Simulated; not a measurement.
# LiSP, PBE: a self-consistent calculation at fixed positions

Program: an electronic-structure code (development build), plane waves with its own PAW datasets. The system is an isolated atom, molecule or cluster in a periodic box.

## Input

Lengths are in Å, energies in eV and positions fractional. Keys for the starting density, mixing and convergence are left out.

```yaml
crystal:
  lattice:
    - [15.355963, 0.0, 0.0]
    - [0.0, 15.355963, 0.0]
    - [0.0, 0.0, 15.355963]
  atoms:
    - { symbol: Li, position: [0.5, 0.5, 0.5] }
    - { symbol: S, position: [0.611586091, 0.385859884, 0.520505194] }
    - { symbol: P, position: [0.6416707, 0.385859884, 0.639835421] }
kpoints:
  mp_grid: { grid: [1, 1, 1], shift: [0.0, 0.0, 0.0] }
magnetization:
  spin_polarized: false
scf:
  occupations: { method: fermi_dirac }
  lower_state_search: "off"
hamiltonian:
  pseudopotentials: { kind: paw }
  xc: pbe
basis:
  ecutwfc: 420
```

## Result

- Free energy: -1860.2730 eV per cell, -620.0910 eV per atom (its zero depends on the PAW datasets)
- Energy extrapolated to zero smearing: -1860.1341 eV per cell
- Valence electrons: 14
- k-points at the start of the run: 1
- Spin: not polarised

Electrons near each atom are the smooth valence density's integral over a sphere (radii in Å: Li 1.40, S 1.32, P 1.39). The spheres may overlap, only waves up to 11 Å⁻¹ are summed, and the values aren't ionic charges.

| Atom | Electrons |
|---|---|
| Li 1 | 2.30 |
| S 2 | 5.52 |
| P 3 | 4.61 |

Long-wave Fourier components of the smooth valence density, as its integral over the cell times exp(-iG·r), in electrons:

| h k l | d, Å | Re | Im |
|---|---|---|---|
| 0 0 1 | 15.356 | -11.6 | 4.61 |
| 0 1 0 | 15.356 | -10.8 | -7.30 |
| 1 0 0 | 15.356 | -10.2 | 7.82 |
| 0 1 1 | 10.858 | 12.0 | 2.52 |
| 0 1 -1 | 10.858 | 6.15 | 9.18 |
| 1 0 1 | 10.858 | 5.39 | -9.01 |
| 1 0 -1 | 10.858 | 12.1 | -3.26 |
| 1 1 0 | 10.858 | 13.0 | -0.73 |
| 1 -1 0 | 10.858 | 3.16 | -10.6 |
| 1 1 1 | 8.866 | -10.2 | 4.59 |
| 1 1 -1 | 8.866 | -11.4 | -3.78 |
| 1 -1 1 | 8.866 | 1.11 | 8.52 |
| 1 -1 -1 | 8.866 | -7.35 | 8.54 |
| 0 0 2 | 7.678 | 6.73 | -5.63 |

This state isn't known to be the ground state.
